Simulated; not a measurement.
# Sn3Sr, HSE06: a self-consistent calculation at fixed positions

Program: an electronic-structure code (development build), plane waves with its own PAW datasets. The cell is a known structure type with other elements put in, then strained and with its atoms displaced. It was generated, and needn't be a real material.

## Input

Lengths are in Å, energies in eV and positions fractional. Keys for the starting density, mixing and convergence are left out.

```yaml
crystal:
  lattice:
    - [4.765215, 0.022255, -0.012945]
    - [0.022255, 4.532594, 0.003121]
    - [-0.013128, 0.003165, 4.656877]
  atoms:
    - { symbol: Sn, position: [0.496493, 0.523257, 0.119989] }
    - { symbol: Sn, position: [0.059005, 0.548928, 0.41371] }
    - { symbol: Sn, position: [0.476591, 0.956384, 0.457433] }
    - { symbol: Sr, position: [0.044638, 0.02998, 0.067389] }
kpoints:
  mp_grid: { grid: [2, 2, 2], shift: [0, 0, 0] }
magnetization:
  spin_polarized: false
scf:
  occupations: { method: fermi_dirac }
hamiltonian:
  pseudopotentials: { kind: paw }
  xc: hse06
basis:
  ecutwfc: 420
```

## Result

The hybrid ran on the mesh above. Its free energy and density were then corrected to a 4×4×4 mesh, by adding the change that a PBE run showed between the two meshes.

- Free energy: -21628.8857 eV per cell, -5407.2214 eV per atom (its zero depends on the PAW datasets)
- Valence electrons: 52
- k-points at the start of the run: 8
- Spin: not polarised

Electrons near each atom are the smooth valence density's integral over a sphere (radii in Å: Sn 1.40, Sr 1.40). The spheres may overlap, only waves up to 11 Å⁻¹ are summed, and the values aren't ionic charges.

| Atom | Electrons |
|---|---|
| Sn 1 | 12.60 |
| Sn 2 | 12.59 |
| Sn 3 | 12.53 |
| Sr 4 | 8.34 |

Long-wave Fourier components of the smooth valence density, as the integral over the cell of the density times exp(-iG·r), in electrons:

| h k l | d, Å | Re | Im |
|---|---|---|---|
| 1 0 0 | 4.765 | -4.89 | -7.77 |
| 0 0 1 | 4.657 | -5.59 | -18.7 |
| 0 1 0 | 4.532 | -3.86 | 6.40 |
| 1 0 -1 | 3.340 | 2.19 | 0.52 |
| 1 0 1 | 3.321 | -3.43 | 4.58 |
| 1 1 0 | 3.300 | -1.64 | -1.48 |
| 1 -1 0 | 3.268 | -3.79 | 2.66 |
| 0 1 1 | 3.250 | -0.35 | 1.45 |
| 0 1 -1 | 3.246 | -5.32 | -10.3 |
| 1 1 -1 | 2.696 | 19.8 | -1.62 |
| 1 1 1 | 2.689 | 20.2 | -5.04 |
| 1 -1 -1 | 2.681 | 21.0 | 0.14 |
| 1 -1 1 | 2.669 | 23.3 | -1.55 |
| 2 0 0 | 2.382 | 20.1 | -4.02 |

This state isn't known to be the ground state.
